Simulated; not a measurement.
# Bi2Cd2Br, r2SCAN: a self-consistent calculation at fixed positions

Program: an electronic-structure code (development build), plane waves with its own PAW datasets. The cell is a known structure type with other elements put in, at an estimated volume. It was generated, and needn't be a real material.

## Input

Lengths are in Å, energies in eV and positions fractional. Keys for the starting density, mixing and convergence are left out.

```yaml
crystal:
  lattice:
    - [2.46174, 4.263856, 0.0]
    - [-2.46174, 4.263856, 0.0]
    - [0.0, 0.0, 8.327369]
  atoms:
    - { symbol: Bi, position: [0.3333, 0.3334, 0.2641] }
    - { symbol: Bi, position: [0.6667, 0.6666, 0.7359] }
    - { symbol: Cd, position: [0.3333, 0.3334, 0.6274] }
    - { symbol: Cd, position: [0.6667, 0.6666, 0.3726] }
    - { symbol: Br, position: [0.0, 0.0, 0.0] }
kpoints:
  mp_grid: { grid: [4, 4, 2], shift: [0.0, 0.0, 0.0] }
magnetization:
  spin_polarized: false
scf:
  occupations: { method: fermi_dirac }
  lower_state_search: "off"
hamiltonian:
  pseudopotentials: { kind: paw }
  xc: r2scan
basis:
  ecutwfc: 500
```

## Result

- Free energy: -44150.7953 eV per cell, -8830.1591 eV per atom (its zero depends on the PAW datasets)
- Energy extrapolated to zero smearing: -44150.7197 eV per cell
- Valence electrons: 77
- k-points at the start of the run: 14
- Spin: not polarised

Electrons near each atom are the smooth valence density's integral over a sphere (radii in Å: Bi 1.40, Cd 1.40, Br 1.40). The spheres may overlap, only waves up to 11 Å⁻¹ are summed, and the values aren't ionic charges.

| Atom | Electrons |
|---|---|
| Bi 1 | 12.75 |
| Bi 2 | 12.75 |
| Cd 3 | 18.68 |
| Cd 4 | 18.68 |
| Br 5 | 5.98 |

Long-wave Fourier components of the smooth valence density, as its integral over the cell times exp(-iG·r), in electrons:

| h k l | d, Å | Re | Im |
|---|---|---|---|
| 0 0 1 | 8.327 | -22.2 | 0.00 |
| 0 1 0 | 4.264 | -22.1 | 0.00 |
| 1 0 0 | 4.264 | -22.0 | 0.00 |
| 1 1 0 | 4.264 | -22.0 | 0.00 |
| 0 0 2 | 4.164 | -16.9 | 0.00 |
| 0 1 1 | 3.795 | 18.0 | 0.00 |
| 0 1 -1 | 3.795 | 13.4 | 0.00 |
| 1 0 1 | 3.795 | 17.9 | 0.00 |
| 1 0 -1 | 3.795 | 13.4 | 0.00 |
| 1 1 1 | 3.795 | 13.4 | 0.00 |
| 1 1 -1 | 3.795 | 17.9 | 0.00 |
| 0 1 2 | 2.979 | -9.79 | 0.00 |
| 0 1 -2 | 2.979 | 31.6 | 0.00 |
| 1 0 2 | 2.979 | -9.81 | 0.00 |

This state isn't known to be the ground state.
